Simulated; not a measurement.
# Yb2Ag2, LDA with spin-orbit coupling: a self-consistent calculation at fixed positions

Program: an electronic-structure code (development build), plane waves with its own PAW datasets. The cell is a known structure type with other elements put in, at an estimated volume. It was generated, and needn't be a real material.

## Input

Lengths are in Å, energies in eV and positions fractional. Keys for the starting density, mixing and convergence are left out.

```yaml
crystal:
  lattice:
    - [3.535686, 0.0, 0.0]
    - [0.0, 7.071372, 0.0]
    - [0.0, 0.0, 3.535686]
  atoms:
    - { symbol: Yb, position: [0.5, 0.25, 0.5], spin: 1, spin_axis: [0.0, 0.0, 1.0] }
    - { symbol: Yb, position: [0.5, 0.75, 0.5], spin: 1, spin_axis: [0.0, 0.0, 1.0] }
    - { symbol: Ag, position: [0.0, 0.0, 0.0] }
    - { symbol: Ag, position: [0.0, 0.5, 0.0] }
kpoints:
  mp_grid: { grid: [5, 3, 5], shift: [0.0, 0.5, 0.0] }
magnetization:
  noncollinear: true
  spin_orbit: true
scf:
  occupations: { method: fermi_dirac }
hamiltonian:
  pseudopotentials: { kind: paw_fr }
  xc: lda
basis:
  ecutwfc: 420
```

## Result

- Free energy: -42074.2906 eV per cell, -10518.5727 eV per atom (its zero depends on the PAW datasets)
- Energy extrapolated to zero smearing: -42074.1445 eV per cell
- Valence electrons: 86
- k-points at the start of the run: 18
- Spin: spinor wavefunctions, with every site's spin moment under 0.01 μB

Electrons near each atom are the smooth valence density's integral over a sphere (radii in Å: Yb 1.40, Ag 1.40). The spheres may overlap, only waves up to 11 Å⁻¹ are summed, and the values aren't ionic charges.

| Atom | Electrons |
|---|---|
| Yb 1 | 22.07 |
| Yb 2 | 22.07 |
| Ag 3 | 18.18 |
| Ag 4 | 18.18 |

Long-wave Fourier components of the smooth valence density, as its integral over the cell times exp(-iG·r), in electrons:

| h k l | d, Å | Re | Im |
|---|---|---|---|
| 0 0 1 | 3.536 | -7.71 | 0.00 |
| 0 2 0 | 3.536 | -7.70 | 0.00 |
| 1 0 0 | 3.536 | -7.71 | 0.00 |
| 0 2 1 | 2.500 | 50.6 | 0.00 |
| 0 2 -1 | 2.500 | 50.6 | 0.00 |
| 1 0 1 | 2.500 | 50.6 | 0.00 |
| 1 0 -1 | 2.500 | 50.6 | 0.00 |
| 1 2 0 | 2.500 | 50.6 | 0.00 |
| 1 -2 0 | 2.500 | 50.6 | 0.00 |
| 1 2 1 | 2.041 | -7.42 | 0.00 |
| 1 2 -1 | 2.041 | -7.42 | 0.00 |
| 1 -2 1 | 2.041 | -7.42 | 0.00 |
| 1 -2 -1 | 2.041 | -7.42 | 0.00 |
| 0 0 2 | 1.768 | 34.2 | 0.00 |

This state isn't known to be the ground state.
